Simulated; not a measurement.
# W2Se4, PBE: a self-consistent calculation at fixed positions

Program: an electronic-structure code (development build), plane waves with its own PAW datasets. The cell is strained, with displaced atoms. It was generated, and needn't be a real material.

## Input

Lengths are in Å, energies in eV and positions fractional. Keys for the starting density, mixing and convergence are left out.

```yaml
crystal:
  lattice:
    - [1.631107, 2.824701, 0.010596]
    - [-1.629461, 2.82375, -0.00844]
    - [0.075043, 0.004907, 12.762262]
  atoms:
    - { symbol: W, position: [0.308261, 0.306278, 0.252046] }
    - { symbol: W, position: [0.613838, 0.666385, 0.734317] }
    - { symbol: Se, position: [0.299775, 0.369445, 0.637096] }
    - { symbol: Se, position: [0.681486, 0.71803, 0.146179] }
    - { symbol: Se, position: [0.340086, 0.365943, 0.892139] }
    - { symbol: Se, position: [0.602255, 0.625039, 0.353405] }
kpoints:
  mp_grid: { grid: [6, 6, 2], shift: [0.5, 0.5, 0.5] }
magnetization:
  spin_polarized: false
scf:
  occupations: { method: fermi_dirac }
  lower_state_search: "off"
hamiltonian:
  pseudopotentials: { kind: paw }
  xc: pbe
basis:
  ecutwfc: 420
```

## Result

- Free energy: -42641.7065 eV per cell, -7106.9511 eV per atom (its zero depends on the PAW datasets)
- Energy extrapolated to zero smearing: -42641.6815 eV per cell
- Valence electrons: 92
- k-points at the start of the run: 36
- Spin: not polarised

Electrons near each atom are the smooth valence density's integral over a sphere (radii in Å: W 1.40, Se 1.40). The spheres may overlap, only waves up to 11 Å⁻¹ are summed, and the values aren't ionic charges.

| Atom | Electrons |
|---|---|
| W 1 | 13.68 |
| W 2 | 13.01 |
| Se 3 | 16.00 |
| Se 4 | 15.92 |
| Se 5 | 14.95 |
| Se 6 | 15.94 |

Long-wave Fourier components of the smooth valence density, as its integral over the cell times exp(-iG·r), in electrons:

| h k l | d, Å | Re | Im |
|---|---|---|---|
| 0 0 1 | 12.762 | 0.53 | -3.26 |
| 0 0 2 | 6.381 | -30.4 | -2.20 |
| 0 0 3 | 4.254 | 8.52 | 9.20 |
| 0 0 4 | 3.190 | -25.2 | 10.6 |
| 1 0 0 | 2.825 | -29.3 | -4.94 |
| 1 1 0 | 2.824 | -21.5 | 0.42 |
| 0 1 0 | 2.823 | -29.5 | 1.68 |
| 1 0 1 | 2.764 | 15.4 | 2.85 |
| 0 1 -1 | 2.762 | -9.51 | 3.33 |
| 1 1 1 | 2.758 | -19.7 | 8.68 |
| 1 1 -1 | 2.757 | 10.4 | 1.15 |
| 1 0 -1 | 2.752 | -13.9 | -0.34 |
| 0 1 1 | 2.751 | 15.1 | -2.96 |
| 1 0 2 | 2.593 | 12.0 | -7.28 |

This state isn't known to be the ground state.
